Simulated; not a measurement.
# Nb6Pb2, a composed functional: a self-consistent calculation at fixed positions

Program: an electronic-structure code (development build), plane waves with its own PAW datasets. The cell matches entry 1522362 of the Crystallography Open Database, at 1.022 times its volume per atom.

## Input

Lengths are in Å, energies in eV and positions fractional. Keys for the starting density, mixing and convergence are left out.

```yaml
crystal:
  lattice:
    - [5.35717146, 0.0, 0.0]
    - [0.0, 5.35717146, 0.0]
    - [0.0, 0.0, 5.35717146]
  atoms:
    - { symbol: Nb, position: [0.25, 0.0, 0.5] }
    - { symbol: Nb, position: [0.5, 0.75, 0.0] }
    - { symbol: Nb, position: [0.75, 0.0, 0.5] }
    - { symbol: Nb, position: [0.5, 0.25, 0.0] }
    - { symbol: Nb, position: [0.0, 0.5, 0.75] }
    - { symbol: Nb, position: [0.0, 0.5, 0.25] }
    - { symbol: Pb, position: [0.0, 0.0, 0.0] }
    - { symbol: Pb, position: [0.5, 0.5, 0.5] }
kpoints:
  mp_grid: { grid: [4, 4, 4], shift: [0.5, 0.5, 0.5] }
magnetization:
  spin_polarized: false
scf:
  occupations: { method: cold, width: 0.056 }
  lower_state_search: "off"
hamiltonian:
  pseudopotentials: { kind: paw }
  xc: { exchange: { pbe: 0.85, rpbe: 0.15 }, correlation: lyp }
basis:
  ecutwfc: 420
```

## Result

- Free energy: -51092.5360 eV per cell, -6386.5670 eV per atom (its zero depends on the PAW datasets)
- Energy extrapolated to zero smearing: -51092.5320 eV per cell
- Valence electrons: 106
- k-points at the start of the run: 4
- Spin: not polarised

Electrons near each atom are the smooth valence density's integral over a sphere (radii in Å: Nb 1.40, Pb 1.40). The spheres may overlap, only waves up to 11 Å⁻¹ are summed, and the values aren't ionic charges.

| Atom | Electrons |
|---|---|
| Nb 1 | 11.43 |
| Nb 2 | 11.43 |
| Nb 3 | 11.43 |
| Nb 4 | 11.43 |
| Nb 5 | 11.43 |
| Nb 6 | 11.43 |
| Pb 7 | 12.42 |
| Pb 8 | 12.42 |

Long-wave Fourier components of the smooth valence density, as its integral over the cell times exp(-iG·r), in electrons:

| h k l | d, Å | Re | Im |
|---|---|---|---|
| 0 1 1 | 3.788 | 1.43 | 0.00 |
| 0 1 -1 | 3.788 | 1.43 | 0.00 |
| 1 0 1 | 3.788 | 1.43 | 0.00 |
| 1 0 -1 | 3.788 | 1.43 | 0.00 |
| 1 1 0 | 3.788 | 1.43 | 0.00 |
| 1 -1 0 | 3.788 | 1.43 | 0.00 |
| 0 0 2 | 2.679 | 25.2 | 0.00 |
| 0 2 0 | 2.679 | 25.2 | 0.00 |
| 2 0 0 | 2.679 | 25.2 | 0.00 |
| 0 1 2 | 2.396 | 20.1 | 0.00 |
| 0 1 -2 | 2.396 | 20.1 | 0.00 |
| 0 2 1 | 2.396 | -20.1 | 0.00 |
| 0 2 -1 | 2.396 | -20.1 | 0.00 |
| 1 0 2 | 2.396 | -20.1 | 0.00 |

This state isn't known to be the ground state.
